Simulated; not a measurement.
# V2Ca6N6, r2SCAN: a self-consistent calculation at fixed positions

Program: an electronic-structure code (development build), plane waves with its own PAW datasets. The cell is strained, with displaced atoms. It was generated, and needn't be a real material.

## Input

Lengths are in Å, energies in eV and positions fractional. Keys for the starting density, mixing and convergence are left out.

```yaml
crystal:
  lattice:
    - [6.474157, -0.070882, -0.036093]
    - [-0.053439, 4.869776, 0.014227]
    - [1.213762, 0.004848, 6.420416]
  atoms:
    - { symbol: V, position: [0.788773, 0.303793, 0.298527] }
    - { symbol: V, position: [0.196215, 0.728565, 0.692232] }
    - { symbol: Ca, position: [0.395186, 0.265306, 0.914337] }
    - { symbol: Ca, position: [0.610321, 0.707033, 0.107058] }
    - { symbol: Ca, position: [0.876929, 0.20436, 0.827823] }
    - { symbol: Ca, position: [0.07756, 0.769811, 0.207217] }
    - { symbol: Ca, position: [0.333577, 0.269216, 0.444921] }
    - { symbol: Ca, position: [0.666478, 0.787975, 0.605034] }
    - { symbol: "N", position: [0.609836, 0.255665, 0.123109] }
    - { symbol: "N", position: [0.370895, 0.767523, 0.884619] }
    - { symbol: "N", position: [0.33869, 0.728355, 0.394338] }
    - { symbol: "N", position: [0.678778, 0.280602, 0.563804] }
    - { symbol: "N", position: [0.9337, 0.748268, 0.803195] }
    - { symbol: "N", position: [0.065274, 0.239448, 0.192838] }
kpoints:
  mp_grid: { grid: [3, 4, 3], shift: [0.0, 0.0, 0.5] }
magnetization:
  spin_polarized: false
scf:
  occupations: { method: fermi_dirac }
  lower_state_search: "off"
hamiltonian:
  pseudopotentials: { kind: paw }
  xc: r2scan
basis:
  ecutwfc: 500
```

## Result

- Free energy: -19087.4924 eV per cell, -1363.3923 eV per atom (its zero depends on the PAW datasets)
- Energy extrapolated to zero smearing: -19087.4900 eV per cell
- Valence electrons: 116
- k-points at the start of the run: 19
- Spin: not polarised

Electrons near each atom are the smooth valence density's integral over a sphere (radii in Å: V 1.40, Ca 1.40, N 1.02). The spheres may overlap, only waves up to 11 Å⁻¹ are summed, and the values aren't ionic charges.

| Atom | Electrons |
|---|---|
| V 1 | 13.74 |
| V 2 | 13.35 |
| Ca 3 | 8.80 |
| Ca 4 | 8.85 |
| Ca 5 | 8.72 |
| Ca 6 | 8.71 |
| Ca 7 | 8.71 |
| Ca 8 | 8.72 |
| N 9 | 5.10 |
| N 10 | 4.94 |
| N 11 | 4.87 |
| N 12 | 5.00 |
| N 13 | 5.00 |
| N 14 | 4.87 |

Long-wave Fourier components of the smooth valence density, as its integral over the cell times exp(-iG·r), in electrons:

| h k l | d, Å | Re | Im |
|---|---|---|---|
| 0 0 1 | 6.427 | -0.04 | -0.84 |
| 1 0 0 | 6.367 | -4.37 | 2.29 |
| 1 0 1 | 4.996 | 8.09 | 1.46 |
| 0 1 0 | 4.869 | -4.71 | 0.41 |
| 1 0 -1 | 4.163 | -5.94 | 1.63 |
| 1 -1 0 | 3.910 | -12.2 | -3.02 |
| 0 1 1 | 3.892 | -11.9 | 3.98 |
| 0 1 -1 | 3.870 | 15.1 | -5.93 |
| 1 1 0 | 3.826 | 18.2 | 2.07 |
| 1 -1 1 | 3.510 | 1.59 | -0.84 |
| 1 1 1 | 3.464 | -9.64 | -3.62 |
| 0 0 2 | 3.213 | -13.7 | -0.68 |
| 1 -1 -1 | 3.193 | 7.87 | -0.25 |
| 2 0 0 | 3.183 | -12.8 | 0.11 |

This state isn't known to be the ground state.
